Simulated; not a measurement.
# CH4, a composed functional: a self-consistent calculation at fixed positions

Program: an electronic-structure code (development build), plane waves with its own PAW datasets. The system is an isolated atom, molecule or cluster in a periodic box.

## Input

Lengths are in Å, energies in eV and positions fractional. Keys for the starting density, mixing and convergence are left out.

```yaml
crystal:
  lattice:
    - [13.05111, 0.0, 0.0]
    - [0.0, 13.127007, 0.0]
    - [0.0, 0.0, 12.980429]
  atoms:
    - { symbol: C, position: [0.481057989, 0.495776548, 0.494841496] }
    - { symbol: H, position: [0.559612526, 0.482796696, 0.506379995] }
    - { symbol: H, position: [0.445710349, 0.437841271, 0.459357653] }
    - { symbol: H, position: [0.440387474, 0.51976842, 0.557214544] }
    - { symbol: H, position: [0.486192768, 0.562158729, 0.442785456] }
kpoints:
  mp_grid: { grid: [1, 1, 1], shift: [0.0, 0.0, 0.0] }
magnetization:
  spin_polarized: false
scf:
  occupations: { method: fermi_dirac }
  lower_state_search: "off"
hamiltonian:
  pseudopotentials: { kind: paw }
  xc:
    exchange: { pbe: { weight: 1.0, kappa: 0.769, mu: 0.1532 } }
    correlation: { pbe: { weight: 1.0, beta: 0.0828 } }
basis:
  ecutwfc: 420
```

## Result

- Free energy: -310.0264 eV per cell, -62.0053 eV per atom (its zero depends on the PAW datasets)
- Energy extrapolated to zero smearing: -310.0264 eV per cell
- Valence electrons: 8
- k-points at the start of the run: 1
- Spin: not polarised

Electrons near each atom are the smooth valence density's integral over a sphere (radii in Å: C 1.06, H 0.66). The spheres may overlap, only waves up to 11 Å⁻¹ are summed, and the values aren't ionic charges.

| Atom | Electrons |
|---|---|
| C 1 | 4.81 |
| H 2 | 0.92 |
| H 3 | 0.98 |
| H 4 | 0.96 |
| H 5 | 0.85 |

Long-wave Fourier components of the smooth valence density, as its integral over the cell times exp(-iG·r), in electrons:

| h k l | d, Å | Re | Im |
|---|---|---|---|
| 0 1 0 | 13.127 | -7.64 | -0.09 |
| 1 0 0 | 13.051 | -7.58 | -0.87 |
| 0 0 1 | 12.980 | -7.64 | -0.33 |
| 1 1 0 | 9.255 | 7.23 | 0.90 |
| 1 -1 0 | 9.255 | 7.26 | 0.75 |
| 0 1 1 | 9.230 | 7.30 | 0.39 |
| 0 1 -1 | 9.230 | 7.30 | -0.18 |
| 1 0 1 | 9.203 | 7.22 | 1.15 |
| 1 0 -1 | 9.203 | 7.27 | 0.49 |
| 1 1 1 | 7.536 | -6.90 | -1.12 |
| 1 1 -1 | 7.536 | -6.92 | -0.60 |
| 1 -1 1 | 7.536 | -6.92 | -1.00 |
| 1 -1 -1 | 7.536 | -6.97 | -0.37 |
| 0 2 0 | 6.564 | 6.67 | 0.17 |

This state isn't known to be the ground state.
